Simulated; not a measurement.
# W8Eu4, PBE: a self-consistent calculation at fixed positions

Program: an electronic-structure code (development build), plane waves with its own PAW datasets. The cell is a known structure type with other elements put in, at an estimated volume. It was generated, and needn't be a real material.

## Input

Lengths are in Å, energies in eV and positions fractional. Keys for the starting density, mixing and convergence are left out.

```yaml
crystal:
  lattice:
    - [4.23157069, 8.46314139, 4.23157069]
    - [4.23157069, 0.0, 4.23157069]
    - [-4.23157069, 0.0, 4.23157069]
  atoms:
    - { symbol: W, position: [0.125, 0.625, 0.5], spin: 1.0 }
    - { symbol: W, position: [0.625, 0.625, 0.0], spin: 1.0 }
    - { symbol: W, position: [0.375, 0.625, 0.75], spin: 1.0 }
    - { symbol: W, position: [0.875, 0.625, 0.25], spin: 1.0 }
    - { symbol: W, position: [0.375, 0.625, 0.25], spin: 1.0 }
    - { symbol: W, position: [0.875, 0.625, 0.75], spin: 1.0 }
    - { symbol: W, position: [0.125, 0.125, 0.5], spin: 1.0 }
    - { symbol: W, position: [0.625, 0.125, 0.0], spin: 1.0 }
    - { symbol: Eu, position: [0.0, 0.0, 0.0], spin: 7.0 }
    - { symbol: Eu, position: [0.5, 0.0, 0.5], spin: 7.0 }
    - { symbol: Eu, position: [0.25, 0.25, 0.0], spin: 7.0 }
    - { symbol: Eu, position: [0.75, 0.25, 0.5], spin: 7.0 }
kpoints:
  mp_grid: { grid: [2, 4, 3], shift: [0.0, 0.0, 0.5] }
magnetization:
  spin_polarized: true
scf:
  occupations: { method: gaussian, width: 0.0577 }
hamiltonian:
  pseudopotentials: { kind: paw }
  xc: pbe
basis:
  ecutwfc: 420
```

## Result

- Free energy: -118133.8378 eV per cell, -9844.4865 eV per atom (its zero depends on the PAW datasets)
- Energy extrapolated to zero smearing: -118133.8075 eV per cell
- Valence electrons: 180
- k-points at the start of the run: 10
- Spin: collinear
- Total spin moment of the cell: about 29.3 μB

Electrons near each atom are the smooth valence density's integral over a sphere (radii in Å: W 1.40, Eu 1.40). The spheres may overlap, only waves up to 11 Å⁻¹ are summed, and the values aren't ionic charges. The spin moments are the program's own, from other spheres that don't overlap.

| Atom | Electrons | Spin moment, μB |
|---|---|---|
| W 1 | 12.09 | 0.15 |
| W 2 | 12.09 | 0.15 |
| W 3 | 12.10 | 0.05 |
| W 4 | 12.10 | 0.05 |
| W 5 | 12.10 | 0.05 |
| W 6 | 12.10 | 0.05 |
| W 7 | 12.09 | 0.15 |
| W 8 | 12.09 | 0.15 |
| Eu 9 | 14.75 | 6.74 |
| Eu 10 | 14.75 | 6.74 |
| Eu 11 | 14.75 | 6.74 |
| Eu 12 | 14.75 | 6.74 |

Long-wave Fourier components of the smooth valence density, as its integral over the cell times exp(-iG·r), in electrons:

| h k l | d, Å | Re | Im |
|---|---|---|---|
| 0 1 0 | 4.886 | -3.93 | 3.93 |
| 1 0 1 | 4.886 | -3.92 | 3.92 |
| 1 0 -1 | 4.886 | -3.92 | 3.92 |
| 2 1 0 | 4.886 | -3.93 | -3.93 |
| 1 -1 1 | 2.992 | 38.6 | 0.00 |
| 1 -1 -1 | 2.992 | 38.6 | 0.00 |
| 3 1 1 | 2.992 | 38.6 | 0.00 |
| 3 1 -1 | 2.992 | 38.6 | 0.00 |
| 0 0 2 | 2.992 | 38.7 | 0.00 |
| 2 2 0 | 2.992 | 38.7 | 0.00 |
| 2 -1 0 | 2.552 | 33.0 | -33.0 |
| 3 0 1 | 2.552 | 33.0 | 33.0 |
| 3 0 -1 | 2.552 | 33.0 | 33.0 |
| 4 1 0 | 2.552 | 33.0 | -33.0 |

This state isn't known to be the ground state.
